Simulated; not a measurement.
# Ga2Se4Cd, r2SCAN +U: a self-consistent calculation at fixed positions

Program: an electronic-structure code (development build), plane waves with its own PAW datasets. The cell is strained, with displaced atoms. It was generated, and needn't be a real material.

## Input

Lengths are in Å, energies in eV and positions fractional. Keys for the starting density, mixing and convergence are left out.

```yaml
crystal:
  lattice:
    - [-0.017353, 5.397666, -0.005076]
    - [5.411742, -0.017353, -0.026506]
    - [2.722834, 2.695067, -5.222545]
  atoms:
    - { symbol: Ga, position: [0.715846, 0.246898, 0.510577] }
    - { symbol: Se, position: [0.384925, 0.438047, 0.719207] }
    - { symbol: Se, position: [0.564854, 0.078301, 0.29844] }
    - { symbol: Se, position: [0.937819, 0.875878, 0.703809] }
    - { symbol: Se, position: [0.131263, 0.606896, 0.31836] }
    - { symbol: Ga, position: [0.492395, 0.493603, 0.999162] }
    - { symbol: Cd, position: [0.98458, 0.001581, 0.012383] }
kpoints:
  mp_grid: { grid: [4, 4, 4], shift: [0.5, 0.0, 0.5] }
magnetization:
  spin_polarized: false
scf:
  occupations: { method: cold, width: 0.0565 }
  lower_state_search: "off"
hamiltonian:
  pseudopotentials: { kind: paw }
  xc: r2scan
  hubbard:
    projectors: all-electron-ortho-atomic
    sites: [{ species: Ga, l: d, u_eff: 2.04 }]
basis:
  ecutwfc: 500
```

## Result

- Free energy: -37764.9528 eV per cell, -5394.9933 eV per atom (its zero depends on the PAW datasets)
- Energy extrapolated to zero smearing: -37764.9528 eV per cell
- Valence electrons: 110
- k-points at the start of the run: 32
- Spin: not polarised

Electrons near each atom are the smooth valence density's integral over a sphere (radii in Å: Ga 1.40, Se 1.40, Cd 1.40). The spheres may overlap, only waves up to 11 Å⁻¹ are summed, and the values aren't ionic charges.

| Atom | Electrons |
|---|---|
| Ga 1 | 12.30 |
| Se 2 | 15.31 |
| Se 3 | 15.28 |
| Se 4 | 15.17 |
| Se 5 | 15.14 |
| Ga 6 | 12.23 |
| Cd 7 | 18.99 |

Eigenvalues of the Hubbard occupation matrices (for one spin):

- Ga 1 3d: 1.00 1.00 1.00 1.00 1.00
- Ga 6 3d: 1.00 1.00 1.00 1.00 1.00

Long-wave Fourier components of the smooth valence density, as the integral over the cell of the density times exp(-iG·r), in electrons:

| h k l | d, Å | Re | Im |
|---|---|---|---|
| 0 0 1 | 5.207 | 0.60 | 0.51 |
| 0 1 1 | 4.821 | 4.28 | 0.80 |
| 1 0 1 | 4.796 | 5.61 | -2.72 |
| 1 0 0 | 4.788 | 2.65 | 3.40 |
| 0 1 0 | 4.783 | 4.49 | -5.08 |
| 1 -1 0 | 3.834 | 14.1 | -0.03 |
| 1 1 1 | 3.809 | 14.3 | 4.14 |
| 1 -1 -1 | 3.095 | 33.4 | -35.9 |
| 1 1 2 | 3.087 | 26.0 | -40.2 |
| 1 -1 1 | 3.079 | 36.0 | 42.5 |
| 1 1 0 | 3.062 | 33.1 | 44.0 |
| 0 1 2 | 2.935 | 4.19 | -15.5 |
| 1 0 2 | 2.922 | 9.15 | 9.82 |
| 1 0 -1 | 2.917 | 5.30 | -8.75 |

This state isn't known to be the ground state.
